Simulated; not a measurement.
# Cs2F6Co, PBE: a self-consistent calculation at fixed positions

Program: an electronic-structure code (development build), plane waves with its own PAW datasets. The cell is disordered. It was generated, and needn't be a real material.

## Input

Lengths are in Å, energies in eV and positions fractional. Keys for the starting density, mixing and convergence are left out.

```yaml
crystal:
  lattice:
    - [6.477665, -1.168157, 0.182674]
    - [-0.182201, 5.395074, 1.158802]
    - [1.084873, -1.034155, 5.376035]
  atoms:
    - { symbol: Cs, position: [0.991484, 0.208761, 0.137827] }
    - { symbol: Cs, position: [0.365266, 0.794146, 0.408748] }
    - { symbol: F, position: [0.659884, 0.487829, 0.078958] }
    - { symbol: F, position: [0.155096, 0.270829, 0.588878] }
    - { symbol: F, position: [0.958087, 0.737497, 0.842407] }
    - { symbol: F, position: [0.806231, 0.649322, 0.324392] }
    - { symbol: F, position: [0.858067, 0.446267, 0.733773] }
    - { symbol: F, position: [0.755286, 0.093314, 0.70899] }
    - { symbol: Co, position: [0.519007, 0.326438, 0.687294] }
kpoints:
  mp_grid: { grid: [3, 4, 4], shift: [0.5, 0.0, 0.5] }
magnetization:
  spin_polarized: false
scf:
  occupations: { method: fermi_dirac }
  lower_state_search: "off"
hamiltonian:
  pseudopotentials: { kind: paw }
  xc: pbe
basis:
  ecutwfc: 420
```

## Result

- Free energy: -21308.9408 eV per cell, -2367.6601 eV per atom (its zero depends on the PAW datasets)
- Energy extrapolated to zero smearing: -21308.6728 eV per cell
- Valence electrons: 77
- k-points at the start of the run: 24
- Spin: not polarised

Electrons near each atom are the smooth valence density's integral over a sphere (radii in Å: Cs 1.40, F 0.96, Co 1.39). The spheres may overlap, only waves up to 11 Å⁻¹ are summed, and the values aren't ionic charges.

| Atom | Electrons |
|---|---|
| Cs 1 | 6.69 |
| Cs 2 | 6.67 |
| F 3 | 6.52 |
| F 4 | 6.59 |
| F 5 | 6.48 |
| F 6 | 6.52 |
| F 7 | 6.45 |
| F 8 | 6.53 |
| Co 9 | 15.67 |

Long-wave Fourier components of the smooth valence density, as the integral over the cell of the density times exp(-iG·r), in electrons:

| h k l | d, Å | Re | Im |
|---|---|---|---|
| 1 0 0 | 6.231 | 0.38 | 17.2 |
| 0 1 0 | 5.397 | -16.1 | -14.4 |
| 0 0 1 | 5.390 | -8.57 | 18.6 |
| 1 0 1 | 4.727 | 2.74 | 3.71 |
| 1 -1 0 | 4.585 | 5.37 | -16.7 |
| 0 1 1 | 3.951 | 16.1 | 2.23 |
| 1 -1 1 | 3.746 | 11.0 | -7.07 |
| 1 1 0 | 3.711 | 3.11 | -0.56 |
| 0 1 -1 | 3.690 | -19.4 | 7.93 |
| 1 0 -1 | 3.637 | 10.7 | 11.1 |
| 1 1 1 | 3.392 | -15.9 | 2.55 |
| 1 -1 -1 | 3.284 | -8.42 | -0.68 |
| 2 0 0 | 3.116 | 4.65 | 2.17 |
| 2 0 1 | 3.063 | 3.94 | 8.27 |

This state isn't known to be the ground state. Spin polarisation was switched off, and a magnetic state may lie much lower.
